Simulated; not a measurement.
# Se8Rh4, r2SCAN: a self-consistent calculation at fixed positions

Program: an electronic-structure code (development build), plane waves with its own PAW datasets. The cell is a known structure type with other elements put in, then strained and with its atoms displaced. It was generated, and needn't be a real material.

## Input

Lengths are in Å, energies in eV and positions fractional. Keys for the starting density, mixing and convergence are left out.

```yaml
crystal:
  lattice:
    - [5.975422, -0.000341, -0.011463]
    - [-0.000341, 5.985822, 0.006547]
    - [-0.011463, 0.006547, 5.971469]
  atoms:
    - { symbol: Se, position: [0.36905, 0.38991, 0.383213] }
    - { symbol: Se, position: [0.118055, 0.607898, 0.85005] }
    - { symbol: Se, position: [0.869276, 0.133977, 0.600279] }
    - { symbol: Se, position: [0.616144, 0.881114, 0.114854] }
    - { symbol: Se, position: [0.648158, 0.642863, 0.570013] }
    - { symbol: Se, position: [0.864914, 0.393294, 0.1264] }
    - { symbol: Se, position: [0.127737, 0.881252, 0.374543] }
    - { symbol: Se, position: [0.361005, 0.094212, 0.878176] }
    - { symbol: Rh, position: [0.004196, 0.009777, 0.995787] }
    - { symbol: Rh, position: [0.48493, 0.997467, 0.523746] }
    - { symbol: Rh, position: [0.493518, 0.490188, 0.997292] }
    - { symbol: Rh, position: [0.010961, 0.487908, 0.505935] }
kpoints:
  mp_grid: { grid: [3, 3, 3], shift: [0.0, 0.5, 0.5] }
magnetization:
  spin_polarized: false
scf:
  occupations: { method: fermi_dirac }
  lower_state_search: "off"
hamiltonian:
  pseudopotentials: { kind: paw }
  xc: r2scan
basis:
  ecutwfc: 500
```

## Result

- Free energy: -69489.8936 eV per cell, -5790.8245 eV per atom (its zero depends on the PAW datasets)
- Energy extrapolated to zero smearing: -69489.7641 eV per cell
- Valence electrons: 196
- k-points at the start of the run: 14
- Spin: not polarised

Electrons near each atom are the smooth valence density's integral over a sphere (radii in Å: Se 1.40, Rh 1.40). The spheres may overlap, only waves up to 11 Å⁻¹ are summed, and the values aren't ionic charges.

| Atom | Electrons |
|---|---|
| Se 1 | 15.21 |
| Se 2 | 15.26 |
| Se 3 | 15.22 |
| Se 4 | 15.12 |
| Se 5 | 15.25 |
| Se 6 | 15.15 |
| Se 7 | 15.14 |
| Se 8 | 15.36 |
| Rh 9 | 16.45 |
| Rh 10 | 16.62 |
| Rh 11 | 16.36 |
| Rh 12 | 16.81 |

Long-wave Fourier components of the smooth valence density, as its integral over the cell times exp(-iG·r), in electrons:

| h k l | d, Å | Re | Im |
|---|---|---|---|
| 0 1 0 | 5.986 | 0.14 | 0.18 |
| 1 0 0 | 5.975 | 1.57 | -2.63 |
| 0 0 1 | 5.971 | -5.46 | 0.08 |
| 0 1 1 | 4.232 | 3.54 | 1.69 |
| 1 0 -1 | 4.232 | -5.51 | -3.44 |
| 1 -1 0 | 4.229 | -3.16 | 0.84 |
| 1 1 0 | 4.229 | -4.68 | -5.91 |
| 0 1 -1 | 4.223 | 2.32 | -5.13 |
| 1 0 1 | 4.216 | 2.13 | 1.12 |
| 1 -1 -1 | 3.458 | 12.2 | 3.44 |
| 1 1 -1 | 3.453 | 16.4 | 5.75 |
| 1 1 1 | 3.449 | 10.3 | -5.96 |
| 1 -1 1 | 3.444 | 11.7 | -9.89 |
| 0 2 0 | 2.993 | 51.4 | 2.80 |

This state isn't known to be the ground state.
